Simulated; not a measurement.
# Hg4P6I2, r2SCAN: a self-consistent calculation at fixed positions

Program: an electronic-structure code (development build), plane waves with its own PAW datasets. The cell is a known structure type with other elements put in, at an estimated volume. It was generated, and needn't be a real material.

## Input

Lengths are in Å, energies in eV and positions fractional. Keys for the starting density, mixing and convergence are left out.

```yaml
crystal:
  lattice:
    - [4.101474, 4.644324, 0.0]
    - [4.101474, -4.644324, 0.0]
    - [1.273074, 0.0, -7.370344]
  atoms:
    - { symbol: Hg, position: [0.141, 0.859, 0.0] }
    - { symbol: Hg, position: [0.859, 0.141, 0.5] }
    - { symbol: Hg, position: [0.645, 0.355, 0.931] }
    - { symbol: Hg, position: [0.355, 0.645, 0.431] }
    - { symbol: P, position: [0.19, 0.104, 0.676] }
    - { symbol: P, position: [0.104, 0.19, 0.176] }
    - { symbol: P, position: [0.032, 0.452, 0.96] }
    - { symbol: P, position: [0.452, 0.032, 0.46] }
    - { symbol: P, position: [0.432, 0.344, 0.239] }
    - { symbol: P, position: [0.344, 0.432, 0.739] }
    - { symbol: I, position: [0.614, 0.866, 0.94] }
    - { symbol: I, position: [0.866, 0.614, 0.44] }
kpoints:
  mp_grid: { grid: [3, 3, 3], shift: [0.5, 0.5, 0.0] }
magnetization:
  spin_polarized: false
scf:
  occupations: { method: cold, width: 0.0825 }
  lower_state_search: "off"
hamiltonian:
  pseudopotentials: { kind: paw }
  xc: r2scan
basis:
  ecutwfc: 500
```

## Result

- Free energy: -74922.5422 eV per cell, -6243.5452 eV per atom (its zero depends on the PAW datasets)
- Energy extrapolated to zero smearing: -74922.5422 eV per cell
- Valence electrons: 144
- k-points at the start of the run: 10
- Spin: not polarised

Electrons near each atom are the smooth valence density's integral over a sphere (radii in Å: Hg 1.40, P 1.39, I 1.40). The spheres may overlap, only waves up to 11 Å⁻¹ are summed, and the values aren't ionic charges.

| Atom | Electrons |
|---|---|
| Hg 1 | 18.62 |
| Hg 2 | 18.62 |
| Hg 3 | 18.72 |
| Hg 4 | 18.72 |
| P 5 | 4.61 |
| P 6 | 4.61 |
| P 7 | 4.57 |
| P 8 | 4.57 |
| P 9 | 4.58 |
| P 10 | 4.58 |
| I 11 | 15.14 |
| I 12 | 15.14 |

Long-wave Fourier components of the smooth valence density, as its integral over the cell times exp(-iG·r), in electrons:

| h k l | d, Å | Re | Im |
|---|---|---|---|
| 0 1 0 | 6.098 | -1.64 | 8.06 |
| 1 0 0 | 6.098 | -1.64 | 8.06 |
| 0 1 1 | 5.026 | 19.6 | 7.88 |
| 1 0 1 | 5.026 | -19.6 | -7.88 |
| 1 -1 0 | 4.644 | -9.42 | 0.00 |
| 0 1 -1 | 4.427 | 3.09 | -3.37 |
| 1 0 -1 | 4.427 | -3.09 | 3.37 |
| 1 1 0 | 4.042 | 29.7 | -3.58 |
| 1 -1 1 | 3.929 | 2.15 | -29.2 |
| 1 -1 -1 | 3.929 | -2.15 | -29.2 |
| 0 0 2 | 3.685 | 61.1 | 35.8 |
| 0 1 2 | 3.350 | -5.71 | 0.07 |
| 1 0 2 | 3.350 | -5.71 | 0.07 |
| 0 2 0 | 3.049 | -8.34 | 0.38 |

This state isn't known to be the ground state.
